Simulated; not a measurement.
# Ru3Zr3Si3, r2SCAN: a self-consistent calculation at fixed positions

Program: an electronic-structure code (development build), plane waves with its own PAW datasets. The cell matches entry 1527597 of the Crystallography Open Database, at 1.031 times its volume per atom.

## Input

Lengths are in Å, energies in eV and positions fractional. Keys for the starting density, mixing and convergence are left out.

```yaml
crystal:
  lattice:
    - [3.376046, 5.847482, 0.0]
    - [-3.376046, 5.847482, 0.0]
    - [0.0, 0.0, 3.709216]
  atoms:
    - { symbol: Ru, position: [0.248, 0.752, 0.0] }
    - { symbol: Ru, position: [0.752, 0.0, 0.0] }
    - { symbol: Ru, position: [0.0, 0.248, 0.0] }
    - { symbol: Zr, position: [0.58, 0.42, 0.5] }
    - { symbol: Zr, position: [0.42, 0.0, 0.5] }
    - { symbol: Zr, position: [0.0, 0.58, 0.5] }
    - { symbol: Si, position: [0.0, 0.0, 0.5] }
    - { symbol: Si, position: [0.3333, 0.3334, 0.0] }
    - { symbol: Si, position: [0.6667, 0.6666, 0.0] }
kpoints:
  mp_grid: { grid: [3, 3, 5], shift: [0.0, 0.0, 0.0] }
magnetization:
  spin_polarized: false
scf:
  occupations: { method: cold, width: 0.0968 }
  lower_state_search: "off"
hamiltonian:
  pseudopotentials: { kind: paw }
  xc: r2scan
basis:
  ecutwfc: 500
```

## Result

- Free energy: -32183.1567 eV per cell, -3575.9063 eV per atom (its zero depends on the PAW datasets)
- Energy extrapolated to zero smearing: -32183.1555 eV per cell
- Valence electrons: 96
- k-points at the start of the run: 12
- Spin: not polarised

Electrons near each atom are the smooth valence density's integral over a sphere (radii in Å: Ru 1.40, Zr 1.40, Si 1.40). The spheres may overlap, only waves up to 11 Å⁻¹ are summed, and the values aren't ionic charges.

| Atom | Electrons |
|---|---|
| Ru 1 | 15.30 |
| Ru 2 | 15.30 |
| Ru 3 | 15.30 |
| Zr 4 | 10.05 |
| Zr 5 | 10.05 |
| Zr 6 | 10.05 |
| Si 7 | 3.89 |
| Si 8 | 3.78 |
| Si 9 | 3.78 |

Long-wave Fourier components of the smooth valence density, as its integral over the cell times exp(-iG·r), in electrons:

| h k l | d, Å | Re | Im |
|---|---|---|---|
| 0 1 0 | 5.848 | 6.92 | 0.00 |
| 1 0 0 | 5.848 | 6.93 | 0.00 |
| 1 1 0 | 5.848 | 6.93 | 0.00 |
| 0 0 1 | 3.709 | 14.0 | 0.00 |
| 1 2 0 | 3.376 | -14.2 | 9.06 |
| 1 -1 0 | 3.376 | -14.2 | 9.06 |
| 2 1 0 | 3.376 | -14.2 | -9.06 |
| 0 1 1 | 3.132 | 12.5 | 0.00 |
| 0 1 -1 | 3.132 | 12.5 | 0.00 |
| 1 0 1 | 3.132 | 12.5 | 0.00 |
| 1 0 -1 | 3.132 | 12.5 | 0.00 |
| 1 1 1 | 3.132 | 12.5 | 0.00 |
| 1 1 -1 | 3.132 | 12.5 | 0.00 |
| 0 2 0 | 2.924 | 2.25 | 0.00 |

This state isn't known to be the ground state.
